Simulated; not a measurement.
# I2O2Cl2Si2Se2Zr2, PBE: a self-consistent calculation at fixed positions

Program: an electronic-structure code (development build), plane waves with its own PAW datasets. The cell is a stack of two films. It was generated, and needn't be a real material.

## Input

Lengths are in Å, energies in eV and positions fractional. Keys for the starting density, mixing and convergence are left out.

```yaml
crystal:
  lattice:
    - [8.208463, -0.024124, 0.094808]
    - [-0.011283, 3.872666, 0.012905]
    - [0.093598, 0.02724, 8.008085]
  atoms:
    - { symbol: I, position: [0.800107, 0.005428, 0.335455] }
    - { symbol: I, position: [0.555025, 0.499362, 0.107023] }
    - { symbol: O, position: [0.641312, 0.027005, 0.117231] }
    - { symbol: O, position: [0.701282, 0.509184, 0.340888] }
    - { symbol: Cl, position: [0.013463, 0.995274, 0.113699] }
    - { symbol: Cl, position: [0.321696, 0.486652, 0.333168] }
    - { symbol: Si, position: [0.664051, 0.909491, 0.615582] }
    - { symbol: Si, position: [0.654538, 0.389337, 0.831967] }
    - { symbol: Se, position: [0.270539, 0.42072, 0.607882] }
    - { symbol: Se, position: [0.023293, 0.931323, 0.844077] }
    - { symbol: Zr, position: [0.914108, 0.427341, 0.625903] }
    - { symbol: Zr, position: [0.40608, 0.910587, 0.831234] }
kpoints:
  mp_grid: { grid: [3, 5, 3], shift: [0.0, 0.0, 0.0] }
magnetization:
  spin_polarized: false
scf:
  occupations: { method: fermi_dirac }
  lower_state_search: "off"
hamiltonian:
  pseudopotentials: { kind: paw }
  xc: pbe
basis:
  ecutwfc: 420
```

## Result

- Free energy: -38888.2287 eV per cell, -3240.6857 eV per atom (its zero depends on the PAW datasets)
- Energy extrapolated to zero smearing: -38888.1105 eV per cell
- Valence electrons: 124
- k-points at the start of the run: 23
- Spin: not polarised

Electrons near each atom are the smooth valence density's integral over a sphere (radii in Å: I 1.40, O 0.95, Cl 1.28, Si 1.40, Se 1.40, Zr 1.40). The spheres may overlap, only waves up to 11 Å⁻¹ are summed, and the values aren't ionic charges.

| Atom | Electrons |
|---|---|
| I 1 | 15.36 |
| I 2 | 15.45 |
| O 3 | 5.74 |
| O 4 | 5.67 |
| Cl 5 | 6.36 |
| Cl 6 | 6.28 |
| Si 7 | 3.43 |
| Si 8 | 3.58 |
| Se 9 | 15.04 |
| Se 10 | 15.14 |
| Zr 11 | 10.04 |
| Zr 12 | 9.98 |

Long-wave Fourier components of the smooth valence density, as its integral over the cell times exp(-iG·r), in electrons:

| h k l | d, Å | Re | Im |
|---|---|---|---|
| 1 0 0 | 8.207 | -2.06 | 11.9 |
| 0 0 1 | 8.006 | 0.45 | 2.62 |
| 1 0 1 | 5.799 | 16.2 | 16.3 |
| 1 0 -1 | 5.665 | -33.8 | -11.2 |
| 2 0 0 | 4.103 | 1.00 | 4.55 |
| 0 0 2 | 4.003 | -13.7 | -4.28 |
| 0 1 0 | 3.873 | 0.05 | -1.52 |
| 2 0 1 | 3.687 | 24.0 | -6.78 |
| 1 0 2 | 3.631 | -9.83 | 6.62 |
| 2 0 -1 | 3.618 | 41.3 | -30.8 |
| 1 0 -2 | 3.565 | 2.33 | -15.0 |
| 1 -1 0 | 3.510 | 21.1 | 11.2 |
| 0 1 1 | 3.495 | 14.1 | 11.6 |
| 1 1 0 | 3.494 | 19.6 | 12.5 |

This state isn't known to be the ground state.
